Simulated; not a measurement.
# Cs2Cr2Cl6Br, r2SCAN: a self-consistent calculation at fixed positions

Program: an electronic-structure code (development build), plane waves with its own PAW datasets. The cell is a crystal's, with a point defect. It was generated, and needn't be a real material.

## Input

Lengths are in Å, energies in eV and positions fractional. Keys for the starting density, mixing and convergence are left out.

```yaml
crystal:
  lattice:
    - [3.867901, 6.695181, -0.000501]
    - [-3.86819, 6.695348, -0.000535]
    - [2.9e-05, -0.000513, 6.633724]
  atoms:
    - { symbol: Cs, position: [0.313754, 0.357467, 0.742658] }
    - { symbol: Cs, position: [0.666333, 0.664727, 0.249519] }
    - { symbol: Cr, position: [0.985026, 0.009344, 0.970778] }
    - { symbol: Cr, position: [0.995275, 0.992667, 0.493873] }
    - { symbol: Cl, position: [0.15123, 0.679236, 0.283879] }
    - { symbol: Cl, position: [0.310616, 0.827327, 0.776275] }
    - { symbol: Cl, position: [0.15683, 0.161688, 0.264249] }
    - { symbol: Cl, position: [0.832473, 0.334549, 0.797615] }
    - { symbol: Cl, position: [0.662282, 0.152769, 0.253068] }
    - { symbol: Cl, position: [0.817071, 0.867777, 0.806531] }
    - { symbol: Br, position: [0.260251, 0.362859, 0.300637] }
kpoints:
  mp_grid: { grid: [3, 3, 3], shift: [0.0, 0.0, 0.5] }
magnetization:
  spin_polarized: false
scf:
  occupations: { method: fermi_dirac }
  lower_state_search: "off"
hamiltonian:
  pseudopotentials: { kind: paw }
  xc: r2scan
basis:
  ecutwfc: 500
```

## Result

- Free energy: -27436.0818 eV per cell, -2494.1893 eV per atom (its zero depends on the PAW datasets)
- Energy extrapolated to zero smearing: -27435.8768 eV per cell
- Valence electrons: 95
- k-points at the start of the run: 14
- Spin: not polarised

Electrons near each atom are the smooth valence density's integral over a sphere (radii in Å: Cs 1.40, Cr 1.40, Cl 1.28, Br 1.40). The spheres may overlap, only waves up to 11 Å⁻¹ are summed, and the values aren't ionic charges.

| Atom | Electrons |
|---|---|
| Cs 1 | 6.70 |
| Cs 2 | 6.66 |
| Cr 3 | 12.89 |
| Cr 4 | 12.71 |
| Cl 5 | 6.37 |
| Cl 6 | 6.19 |
| Cl 7 | 6.40 |
| Cl 8 | 6.19 |
| Cl 9 | 6.20 |
| Cl 10 | 6.22 |
| Br 11 | 6.62 |

Long-wave Fourier components of the smooth valence density, as its integral over the cell times exp(-iG·r), in electrons:

| h k l | d, Å | Re | Im |
|---|---|---|---|
| 0 1 0 | 6.699 | 21.7 | -4.07 |
| 1 0 0 | 6.698 | 25.7 | -4.11 |
| 1 1 0 | 6.695 | 21.9 | 6.60 |
| 0 0 1 | 6.634 | 0.75 | -4.05 |
| 0 1 -1 | 4.714 | 4.48 | -3.17 |
| 1 0 -1 | 4.714 | 3.38 | 3.96 |
| 0 1 1 | 4.713 | -0.55 | 4.01 |
| 1 0 1 | 4.713 | -2.81 | 8.07 |
| 1 1 -1 | 4.713 | -0.88 | -9.27 |
| 1 1 1 | 4.712 | 3.39 | 3.74 |
| 1 -1 0 | 3.868 | 23.6 | 5.56 |
| 1 2 0 | 3.866 | 25.1 | 3.98 |
| 2 1 0 | 3.866 | 24.0 | 3.43 |
| 0 2 0 | 3.349 | 6.44 | 4.05 |

This state isn't known to be the ground state.
